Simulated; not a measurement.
# Pt4F15, r2SCAN: a self-consistent calculation at fixed positions

Program: an electronic-structure code (development build), plane waves with its own PAW datasets. The cell is a crystal's, with a point defect. It was generated, and needn't be a real material.

## Input

Lengths are in Å, energies in eV and positions fractional. Keys for the starting density, mixing and convergence are left out.

```yaml
crystal:
  lattice:
    - [4.702482, 4.599825, 5.731305]
    - [0.093336, -4.551634, 2.748136]
    - [4.763328, -0.133427, -2.808298]
  atoms:
    - { symbol: Pt, position: [0.004272, 0.988364, 0.967649] }
    - { symbol: Pt, position: [0.51483, 0.466826, 0.502556] }
    - { symbol: Pt, position: [0.383594, 0.895141, 0.158531] }
    - { symbol: Pt, position: [0.858109, 0.387249, 0.622286] }
    - { symbol: F, position: [0.140113, 0.871366, 0.172777] }
    - { symbol: F, position: [0.328574, 0.638926, 0.347216] }
    - { symbol: F, position: [0.842535, 0.113187, 0.847657] }
    - { symbol: F, position: [0.356782, 0.61281, 0.829496] }
    - { symbol: F, position: [0.860736, 0.082621, 0.317862] }
    - { symbol: F, position: [0.355184, 0.086732, 0.440224] }
    - { symbol: F, position: [0.876091, 0.665375, 0.927231] }
    - { symbol: F, position: [0.391976, 0.077071, 0.952979] }
    - { symbol: F, position: [0.871506, 0.622928, 0.477136] }
    - { symbol: F, position: [0.10311, 0.375828, 0.590426] }
    - { symbol: F, position: [0.594083, 0.849595, 0.087898] }
    - { symbol: F, position: [0.085339, 0.320812, 0.100409] }
    - { symbol: F, position: [0.59553, 0.835521, 0.543969] }
    - { symbol: F, position: [0.129257, 0.889458, 0.685967] }
    - { symbol: F, position: [0.641168, 0.406832, 0.234411] }
kpoints:
  mp_grid: { grid: [2, 4, 4], shift: [0.0, 0.0, 0.5] }
magnetization:
  spin_polarized: false
scf:
  occupations: { method: fermi_dirac }
  lower_state_search: "off"
hamiltonian:
  pseudopotentials: { kind: paw }
  xc: r2scan
basis:
  ecutwfc: 500
```

## Result

- Free energy: -62267.5547 eV per cell, -3277.2397 eV per atom (its zero depends on the PAW datasets)
- Energy extrapolated to zero smearing: -62267.4196 eV per cell
- Valence electrons: 177
- k-points at the start of the run: 16
- Spin: not polarised

Electrons near each atom are the smooth valence density's integral over a sphere (radii in Å: Pt 1.40, F 0.96). The spheres may overlap, only waves up to 11 Å⁻¹ are summed, and the values aren't ionic charges.

| Atom | Electrons |
|---|---|
| Pt 1 | 17.82 |
| Pt 2 | 17.18 |
| Pt 3 | 18.99 |
| Pt 4 | 17.76 |
| F 5 | 6.73 |
| F 6 | 6.75 |
| F 7 | 6.79 |
| F 8 | 6.69 |
| F 9 | 6.68 |
| F 10 | 6.95 |
| F 11 | 6.77 |
| F 12 | 6.98 |
| F 13 | 7.01 |
| F 14 | 6.58 |
| F 15 | 6.71 |
| F 16 | 6.72 |
| F 17 | 6.64 |
| F 18 | 6.76 |
| F 19 | 6.84 |

Long-wave Fourier components of the smooth valence density, as its integral over the cell times exp(-iG·r), in electrons:

| h k l | d, Å | Re | Im |
|---|---|---|---|
| 1 0 0 | 8.637 | 3.59 | -2.29 |
| 0 0 1 | 5.361 | -2.88 | -5.78 |
| 0 1 0 | 5.163 | 8.93 | 8.53 |
| 1 0 1 | 4.769 | 3.35 | 9.83 |
| 1 -1 0 | 4.593 | -4.12 | -2.28 |
| 1 0 -1 | 4.368 | 25.4 | -33.4 |
| 2 0 0 | 4.319 | 23.0 | 29.0 |
| 1 1 0 | 4.287 | 20.1 | -32.2 |
| 0 1 -1 | 4.203 | 34.0 | 24.1 |
| 1 -1 1 | 4.007 | 0.71 | 8.32 |
| 1 1 -1 | 3.587 | 6.92 | 3.22 |
| 2 0 1 | 3.536 | -0.38 | 2.01 |
| 2 -1 0 | 3.448 | 3.25 | 3.66 |
| 0 1 1 | 3.371 | 44.7 | -0.82 |

This state isn't known to be the ground state.
